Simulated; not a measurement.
# Nb4Cr4N4, PBE: a self-consistent calculation at fixed positions

Program: an electronic-structure code (development build), plane waves with its own PAW datasets. The cell matches entry 2101587 of the Crystallography Open Database, at 0.996 times its volume per atom.

## Input

Lengths are in Å, energies in eV and positions fractional. Keys for the starting density, mixing and convergence are left out.

```yaml
crystal:
  lattice:
    - [4.276724, 0.0, 0.0]
    - [0.0, 4.276724, 0.0]
    - [0.0, 0.0, 7.349215]
  atoms:
    - { symbol: Nb, position: [0.0, 0.5, 0.675] }
    - { symbol: Nb, position: [0.5, 0.0, 0.675] }
    - { symbol: Nb, position: [0.0, 0.0, 0.325] }
    - { symbol: Nb, position: [0.5, 0.5, 0.325] }
    - { symbol: Cr, position: [0.0, 0.0, 0.915] }
    - { symbol: Cr, position: [0.5, 0.5, 0.915] }
    - { symbol: Cr, position: [0.0, 0.5, 0.095] }
    - { symbol: Cr, position: [0.5, 0.0, 0.095] }
    - { symbol: "N", position: [0.0, 0.0, 0.625] }
    - { symbol: "N", position: [0.5, 0.5, 0.625] }
    - { symbol: "N", position: [0.0, 0.5, 0.375] }
    - { symbol: "N", position: [0.5, 0.0, 0.375] }
kpoints:
  mp_grid: { grid: [4, 4, 3], shift: [0.0, 0.0, 0.0] }
magnetization:
  spin_polarized: false
scf:
  occupations: { method: fermi_dirac }
  lower_state_search: "off"
hamiltonian:
  pseudopotentials: { kind: paw }
  xc: pbe
basis:
  ecutwfc: 420
```

## Result

- Free energy: -33265.0360 eV per cell, -2772.0863 eV per atom (its zero depends on the PAW datasets)
- Energy extrapolated to zero smearing: -33264.9460 eV per cell
- Valence electrons: 128
- k-points at the start of the run: 12
- Spin: not polarised

Electrons near each atom are the smooth valence density's integral over a sphere (radii in Å: Nb 1.40, Cr 1.40, N 1.02). The spheres may overlap, only waves up to 11 Å⁻¹ are summed, and the values aren't ionic charges.

| Atom | Electrons |
|---|---|
| Nb 1 | 11.75 |
| Nb 2 | 11.75 |
| Nb 3 | 11.80 |
| Nb 4 | 11.80 |
| Cr 5 | 13.79 |
| Cr 6 | 13.79 |
| Cr 7 | 13.89 |
| Cr 8 | 13.89 |
| N 9 | 5.10 |
| N 10 | 5.10 |
| N 11 | 5.12 |
| N 12 | 5.12 |

Long-wave Fourier components of the smooth valence density, as the integral over the cell of the density times exp(-iG·r), in electrons:

| h k l | d, Å | Re | Im |
|---|---|---|---|
| 0 0 1 | 7.349 | 9.89 | -1.38 |
| 0 0 2 | 3.675 | -1.29 | -1.15 |
| 1 1 1 | 2.797 | 0.59 | 5.83 |
| 1 1 -1 | 2.797 | 0.59 | -5.83 |
| 1 -1 1 | 2.797 | 0.59 | 5.83 |
| 1 -1 -1 | 2.797 | 0.59 | -5.83 |
| 0 0 3 | 2.450 | 24.4 | 0.39 |
| 1 1 2 | 2.335 | 1.74 | 32.8 |
| 1 1 -2 | 2.335 | 1.74 | -32.8 |
| 1 -1 2 | 2.335 | 1.74 | 32.8 |
| 1 -1 -2 | 2.335 | 1.74 | -32.8 |
| 0 2 0 | 2.138 | 54.1 | 0.00 |
| 2 0 0 | 2.138 | 54.1 | 0.00 |
| 0 2 1 | 2.053 | 9.39 | -0.74 |

This state isn't known to be the ground state. Spin polarisation was switched off, and a magnetic state may lie much lower.
